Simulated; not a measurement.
# Pb4Mg4Sr2, a composed functional: a self-consistent calculation at fixed positions

Program: an electronic-structure code (development build), plane waves with its own PAW datasets. The cell is a known structure type with other elements put in, then strained and with its atoms displaced. It was generated, and needn't be a real material.

## Input

Lengths are in Å, energies in eV and positions fractional. Keys for the starting density, mixing and convergence are left out.

```yaml
crystal:
  lattice:
    - [4.881951, -0.075263, 0.066842]
    - [-0.075263, 4.918376, -0.057057]
    - [0.161892, -0.138192, 11.978787]
  atoms:
    - { symbol: Pb, position: [0.994049, 0.501383, 0.865399] }
    - { symbol: Pb, position: [0.509756, 0.990392, 0.138338] }
    - { symbol: Mg, position: [0.008431, 0.001395, 0.003378] }
    - { symbol: Mg, position: [0.509794, 0.510093, 0.99591] }
    - { symbol: Mg, position: [0.002855, 0.495204, 0.63393] }
    - { symbol: Mg, position: [0.496732, 0.002754, 0.372435] }
    - { symbol: Sr, position: [0.00108, 0.493322, 0.250018] }
    - { symbol: Sr, position: [0.503821, 0.007935, 0.745128] }
    - { symbol: Pb, position: [0.998131, 0.990578, 0.498997] }
    - { symbol: Pb, position: [0.490126, 0.502165, 0.502899] }
kpoints:
  mp_grid: { grid: [2, 2, 1], shift: [0, 0, 0] }
magnetization:
  spin_polarized: false
scf:
  occupations: { method: gaussian, width: 0.1143 }
hamiltonian:
  pseudopotentials: { kind: paw }
  xc: { preset: r2scan0, exx: 0.118 }
basis:
  ecutwfc: 500
```

## Result

The hybrid ran on the mesh above. Its free energy and density were then corrected to a 4×4×2 mesh, by adding the change that an r2SCAN run showed between the two meshes.

- Free energy: -62498.1400 eV per cell, -6249.8140 eV per atom (its zero depends on the PAW datasets)
- Valence electrons: 116
- k-points at the start of the run: 4
- Spin: not polarised

Electrons near each atom are the smooth valence density's integral over a sphere (radii in Å: Pb 1.40, Mg 1.40, Sr 1.40). The spheres may overlap, only waves up to 11 Å⁻¹ are summed, and the values aren't ionic charges.

| Atom | Electrons |
|---|---|
| Pb 1 | 12.24 |
| Pb 2 | 12.23 |
| Mg 3 | 8.86 |
| Mg 4 | 8.87 |
| Mg 5 | 8.98 |
| Mg 6 | 8.99 |
| Sr 7 | 7.94 |
| Sr 8 | 7.95 |
| Pb 9 | 12.16 |
| Pb 10 | 12.16 |

Long-wave Fourier components of the smooth valence density, as its integral over the cell times exp(-iG·r), in electrons:

| h k l | d, Å | Re | Im |
|---|---|---|---|
| 0 0 1 | 11.973 | -3.34 | 0.26 |
| 0 0 2 | 5.987 | 21.0 | -0.55 |
| 0 1 0 | 4.916 | -0.02 | 0.95 |
| 1 0 0 | 4.879 | 0.03 | 0.43 |
| 0 1 -1 | 4.584 | -1.16 | 16.0 |
| 1 0 1 | 4.561 | 0.61 | 15.6 |
| 0 1 1 | 4.512 | -0.08 | -15.0 |
| 1 0 -1 | 4.477 | 0.66 | -12.6 |
| 0 0 3 | 3.991 | -6.82 | 0.31 |
| 0 1 -2 | 3.842 | -0.12 | 5.35 |
| 1 0 2 | 3.832 | 0.00 | 2.55 |
| 0 1 2 | 3.758 | 0.54 | -2.07 |
| 1 0 -2 | 3.734 | -0.36 | -3.46 |
| 1 -1 0 | 3.516 | -10.8 | 0.78 |

This state isn't known to be the ground state.
